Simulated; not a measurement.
# Au4Sn2P4, PBE: a self-consistent calculation at fixed positions

Program: an electronic-structure code (development build), plane waves with its own PAW datasets. The cell is a known structure type with other elements put in, then strained and with its atoms displaced. It was generated, and needn't be a real material.

## Input

Lengths are in Å, energies in eV and positions fractional. Keys for the starting density, mixing and convergence are left out.

```yaml
crystal:
  lattice:
    - [3.25795, 0.03798, 0.069296]
    - [1.562252, -5.702473, 0.143635]
    - [-0.240201, 0.215039, -11.08249]
  atoms:
    - { symbol: Au, position: [0.220471, 0.561737, 0.74316] }
    - { symbol: Au, position: [0.75628, 0.453042, 0.244687] }
    - { symbol: Au, position: [0.988105, 0.01229, 0.99973] }
    - { symbol: Au, position: [0.96358, 0.006094, 0.520638] }
    - { symbol: Sn, position: [0.555019, 0.059029, 0.737883] }
    - { symbol: Sn, position: [0.509607, 0.910106, 0.228482] }
    - { symbol: P, position: [0.208917, 0.608077, 0.957996] }
    - { symbol: P, position: [0.844226, 0.447403, 0.465182] }
    - { symbol: P, position: [0.727354, 0.404409, 0.034849] }
    - { symbol: P, position: [0.260905, 0.573908, 0.533732] }
kpoints:
  mp_grid: { grid: [6, 3, 2], shift: [0.5, 0.0, 0.0] }
magnetization:
  spin_polarized: false
scf:
  occupations: { method: fermi_dirac }
  lower_state_search: "off"
hamiltonian:
  pseudopotentials: { kind: paw }
  xc: pbe
basis:
  ecutwfc: 420
```

## Result

- Free energy: -67666.9236 eV per cell, -6766.6924 eV per atom (its zero depends on the PAW datasets)
- Energy extrapolated to zero smearing: -67666.8438 eV per cell
- Valence electrons: 124
- k-points at the start of the run: 18
- Spin: not polarised

Electrons near each atom are the smooth valence density's integral over a sphere (radii in Å: Au 1.40, Sn 1.40, P 1.39). The spheres may overlap, only waves up to 11 Å⁻¹ are summed, and the values aren't ionic charges.

| Atom | Electrons |
|---|---|
| Au 1 | 17.96 |
| Au 2 | 17.97 |
| Au 3 | 18.00 |
| Au 4 | 17.82 |
| Sn 5 | 12.12 |
| Sn 6 | 12.12 |
| P 7 | 5.09 |
| P 8 | 5.46 |
| P 9 | 5.20 |
| P 10 | 5.61 |

Long-wave Fourier components of the smooth valence density, as its integral over the cell times exp(-iG·r), in electrons:

| h k l | d, Å | Re | Im |
|---|---|---|---|
| 0 0 1 | 11.069 | 0.68 | 2.65 |
| 0 1 0 | 5.717 | 9.84 | 2.23 |
| 0 0 2 | 5.534 | -9.92 | -11.1 |
| 0 1 -1 | 5.163 | 3.59 | -3.75 |
| 0 1 1 | 5.000 | -0.56 | 3.42 |
| 0 1 -2 | 4.057 | 28.9 | 1.40 |
| 0 1 2 | 3.901 | 29.1 | -9.34 |
| 0 0 3 | 3.689 | -0.51 | 4.99 |
| 0 1 -3 | 3.157 | 1.38 | -5.42 |
| 1 0 0 | 3.151 | 11.6 | 6.93 |
| 1 1 0 | 3.111 | 18.3 | 4.01 |
| 1 0 -1 | 3.056 | -23.5 | -4.25 |
| 0 1 3 | 3.046 | -1.04 | 0.90 |
| 1 1 -1 | 3.036 | 35.2 | -5.70 |

This state isn't known to be the ground state.
